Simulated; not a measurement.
# Au4Be4, a composed functional: a self-consistent calculation at fixed positions

Program: an electronic-structure code (development build), plane waves with its own PAW datasets. The cell is strained, with displaced atoms. It was generated, and needn't be a real material.

## Input

Lengths are in Å, energies in eV and positions fractional. Keys for the starting density, mixing and convergence are left out.

```yaml
crystal:
  lattice:
    - [4.558941, 0.022204, 0.001979]
    - [0.022204, 4.5913, 0.013164]
    - [0.001979, 0.013164, 4.574206]
  atoms:
    - { symbol: Au, position: [0.157059, 0.150473, 0.150747] }
    - { symbol: Au, position: [0.353577, 0.846565, 0.641423] }
    - { symbol: Au, position: [0.649261, 0.353491, 0.842338] }
    - { symbol: Au, position: [0.846295, 0.647269, 0.345268] }
    - { symbol: Be, position: [0.836339, 0.854031, 0.851723] }
    - { symbol: Be, position: [0.639221, 0.157855, 0.338074] }
    - { symbol: Be, position: [0.332436, 0.660104, 0.143339] }
    - { symbol: Be, position: [0.148639, 0.34559, 0.650437] }
kpoints:
  mp_grid: { grid: [2, 2, 2], shift: [0, 0, 0] }
magnetization:
  spin_polarized: false
scf:
  occupations: { method: fermi_dirac }
hamiltonian:
  pseudopotentials: { kind: paw }
  xc: { exchange: pbe, correlation: pbe, exx: { coeff: 0.239 } }
basis:
  ecutwfc: 420
```

## Result

The hybrid ran on the mesh above. Its free energy and density were then corrected to a 4×4×4 mesh, by adding the change that a PBE run showed between the two meshes.

- Free energy: -52969.9659 eV per cell, -6621.2457 eV per atom (its zero depends on the PAW datasets)
- Valence electrons: 84
- k-points at the start of the run: 8
- Spin: not polarised

Electrons near each atom are the smooth valence density's integral over a sphere (radii in Å: Au 1.40, Be 1.31). The spheres may overlap, only waves up to 11 Å⁻¹ are summed, and the values aren't ionic charges.

| Atom | Electrons |
|---|---|
| Au 1 | 18.23 |
| Au 2 | 18.23 |
| Au 3 | 18.22 |
| Au 4 | 18.22 |
| Be 5 | 2.18 |
| Be 6 | 2.22 |
| Be 7 | 2.24 |
| Be 8 | 2.20 |

Long-wave Fourier components of the smooth valence density, as its integral over the cell times exp(-iG·r), in electrons:

| h k l | d, Å | Re | Im |
|---|---|---|---|
| 0 1 0 | 4.591 | -0.71 | 0.19 |
| 0 0 1 | 4.574 | -0.81 | -0.42 |
| 1 0 0 | 4.559 | -1.21 | -0.09 |
| 1 1 0 | 3.251 | -0.62 | -23.0 |
| 0 1 1 | 3.250 | 0.29 | -22.6 |
| 0 1 -1 | 3.231 | -0.45 | -21.5 |
| 1 0 1 | 3.230 | 0.00 | -22.2 |
| 1 0 -1 | 3.228 | 1.47 | 22.1 |
| 1 -1 0 | 3.219 | 0.27 | -22.4 |
| 1 1 1 | 2.656 | 7.30 | 22.6 |
| 1 1 -1 | 2.644 | 7.97 | -21.1 |
| 1 -1 -1 | 2.637 | 9.90 | 20.2 |
| 1 -1 1 | 2.628 | 8.60 | -21.0 |
| 0 2 0 | 2.296 | -10.7 | -0.07 |

This state isn't known to be the ground state.
